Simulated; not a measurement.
# Ca2Ir2Zn6, PBE: a self-consistent calculation at fixed positions

Program: an electronic-structure code (development build), plane waves with its own PAW datasets. The cell is a known structure type with other elements put in, at an estimated volume. It was generated, and needn't be a real material.

## Input

Lengths are in Å, energies in eV and positions fractional. Keys for the starting density, mixing and convergence are left out.

```yaml
crystal:
  lattice:
    - [3.434376, 0.0, 0.0]
    - [1.717188, -5.411134, 0.0]
    - [0.0, 0.0, -7.992298]
  atoms:
    - { symbol: Ca, position: [0.25049, 0.49902, 0.01] }
    - { symbol: Ca, position: [0.74951, 0.50098, 0.51] }
    - { symbol: Ir, position: [0.00141, 0.99718, 0.7618] }
    - { symbol: Ir, position: [0.99859, 0.00282, 0.2618] }
    - { symbol: Zn, position: [0.92506, 0.14988, 0.0083] }
    - { symbol: Zn, position: [0.07494, 0.85012, 0.5083] }
    - { symbol: Zn, position: [0.62985, 0.7403, 0.809] }
    - { symbol: Zn, position: [0.37015, 0.2597, 0.309] }
    - { symbol: Zn, position: [0.62443, 0.75114, 0.2085] }
    - { symbol: Zn, position: [0.37557, 0.24886, 0.7085] }
kpoints:
  mp_grid: { grid: [6, 4, 3], shift: [0.5, 0.5, 0.5] }
magnetization:
  spin_polarized: false
scf:
  occupations: { method: fermi_dirac }
  lower_state_search: "off"
hamiltonian:
  pseudopotentials: { kind: paw }
  xc: pbe
basis:
  ecutwfc: 420
```

## Result

- Free energy: -47408.9291 eV per cell, -4740.8929 eV per atom (its zero depends on the PAW datasets)
- Energy extrapolated to zero smearing: -47408.8377 eV per cell
- Valence electrons: 126
- k-points at the start of the run: 24
- Spin: not polarised

Electrons near each atom are the smooth valence density's integral over a sphere (radii in Å: Ca 1.40, Ir 1.40, Zn 1.40). The spheres may overlap, only waves up to 11 Å⁻¹ are summed, and the values aren't ionic charges.

| Atom | Electrons |
|---|---|
| Ca 1 | 8.91 |
| Ca 2 | 8.91 |
| Ir 3 | 16.95 |
| Ir 4 | 16.95 |
| Zn 5 | 12.32 |
| Zn 6 | 12.32 |
| Zn 7 | 12.03 |
| Zn 8 | 12.03 |
| Zn 9 | 12.04 |
| Zn 10 | 12.04 |

Long-wave Fourier components of the smooth valence density, as its integral over the cell times exp(-iG·r), in electrons:

| h k l | d, Å | Re | Im |
|---|---|---|---|
| 0 1 0 | 5.411 | 23.8 | 0.00 |
| 0 1 1 | 4.481 | -0.59 | -3.74 |
| 0 1 -1 | 4.481 | 0.59 | -3.74 |
| 0 0 2 | 3.996 | -22.8 | 3.38 |
| 1 0 0 | 3.273 | 12.9 | 0.00 |
| 1 1 0 | 3.273 | 12.9 | 0.00 |
| 0 1 2 | 3.215 | -22.1 | 2.80 |
| 0 1 -2 | 3.215 | -22.1 | -2.80 |
| 1 0 1 | 3.029 | -0.09 | 3.97 |
| 1 0 -1 | 3.029 | 0.09 | 3.97 |
| 1 1 1 | 3.029 | 0.09 | -3.97 |
| 1 1 -1 | 3.029 | -0.09 | -3.97 |
| 0 2 0 | 2.706 | -8.33 | 0.00 |
| 0 2 1 | 2.563 | 0.61 | -15.0 |

This state isn't known to be the ground state.
